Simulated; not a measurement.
# Ti5Cd2Sn4O2, PBE: a self-consistent calculation at fixed positions

Program: an electronic-structure code (development build), plane waves with its own PAW datasets. The cell is a known structure type with other elements put in, at an estimated volume. It was generated, and needn't be a real material.

## Input

Lengths are in Å, energies in eV and positions fractional. Keys for the starting density, mixing and convergence are left out.

```yaml
crystal:
  lattice:
    - [0.0, 4.309066, 0.0]
    - [7.540582, -2.154533, 0.0]
    - [-0.301798, 2.154533, -7.883705]
  atoms:
    - { symbol: Ti, position: [0.02659, 0.3501, 0.29692] }
    - { symbol: Ti, position: [0.97341, 0.6499, 0.70308] }
    - { symbol: Ti, position: [0.2997, 0.94944, 0.35004] }
    - { symbol: Ti, position: [0.7003, 0.05056, 0.64996] }
    - { symbol: Ti, position: [0.0, 0.0, 0.0] }
    - { symbol: Cd, position: [0.26114, 0.39981, 0.87753] }
    - { symbol: Cd, position: [0.73886, 0.60019, 0.12247] }
    - { symbol: Sn, position: [0.36548, 0.72058, 0.98962] }
    - { symbol: Sn, position: [0.63452, 0.27942, 0.01038] }
    - { symbol: Sn, position: [0.39272, 0.35212, 0.56668] }
    - { symbol: Sn, position: [0.60728, 0.64788, 0.43332] }
    - { symbol: O, position: [0.1297, 0.9462, 0.6868] }
    - { symbol: O, position: [0.8703, 0.0538, 0.3132] }
kpoints:
  mp_grid: { grid: [5, 3, 3], shift: [0.0, 0.5, 0.5] }
magnetization:
  spin_polarized: false
scf:
  occupations: { method: fermi_dirac, width: 0.086 }
  lower_state_search: "off"
hamiltonian:
  pseudopotentials: { kind: paw }
  xc: pbe
basis:
  ecutwfc: 420
```

## Result

- Free energy: -54235.8172 eV per cell, -4171.9859 eV per atom (its zero depends on the PAW datasets)
- Energy extrapolated to zero smearing: -54235.6504 eV per cell
- Valence electrons: 168
- k-points at the start of the run: 23
- Spin: not polarised

Electrons near each atom are the smooth valence density's integral over a sphere (radii in Å: Ti 1.40, Cd 1.40, Sn 1.40, O 0.95). The spheres may overlap, only waves up to 11 Å⁻¹ are summed, and the values aren't ionic charges.

| Atom | Electrons |
|---|---|
| Ti 1 | 10.57 |
| Ti 2 | 10.57 |
| Ti 3 | 10.45 |
| Ti 4 | 10.45 |
| Ti 5 | 10.54 |
| Cd 6 | 19.24 |
| Cd 7 | 19.24 |
| Sn 8 | 12.54 |
| Sn 9 | 12.54 |
| Sn 10 | 12.55 |
| Sn 11 | 12.55 |
| O 12 | 5.52 |
| O 13 | 5.52 |

Long-wave Fourier components of the smooth valence density, as its integral over the cell times exp(-iG·r), in electrons:

| h k l | d, Å | Re | Im |
|---|---|---|---|
| 0 0 1 | 7.884 | 16.3 | 0.00 |
| 0 1 0 | 7.535 | -20.2 | 0.00 |
| 0 1 -1 | 5.554 | -20.1 | 0.00 |
| 0 1 1 | 5.346 | -6.94 | 0.00 |
| 1 0 0 | 4.017 | -3.65 | 0.00 |
| 1 -1 1 | 4.017 | -3.65 | 0.00 |
| 1 0 1 | 3.997 | 22.1 | 0.00 |
| 1 -1 0 | 3.997 | 22.1 | 0.00 |
| 0 0 2 | 3.942 | 16.0 | 0.00 |
| 0 2 0 | 3.768 | 10.3 | 0.00 |
| 0 1 -2 | 3.549 | -15.4 | 0.00 |
| 0 2 -1 | 3.451 | 2.56 | 0.00 |
| 0 1 2 | 3.439 | 2.22 | 0.00 |
| 0 2 1 | 3.350 | -15.8 | 0.00 |

This state isn't known to be the ground state.
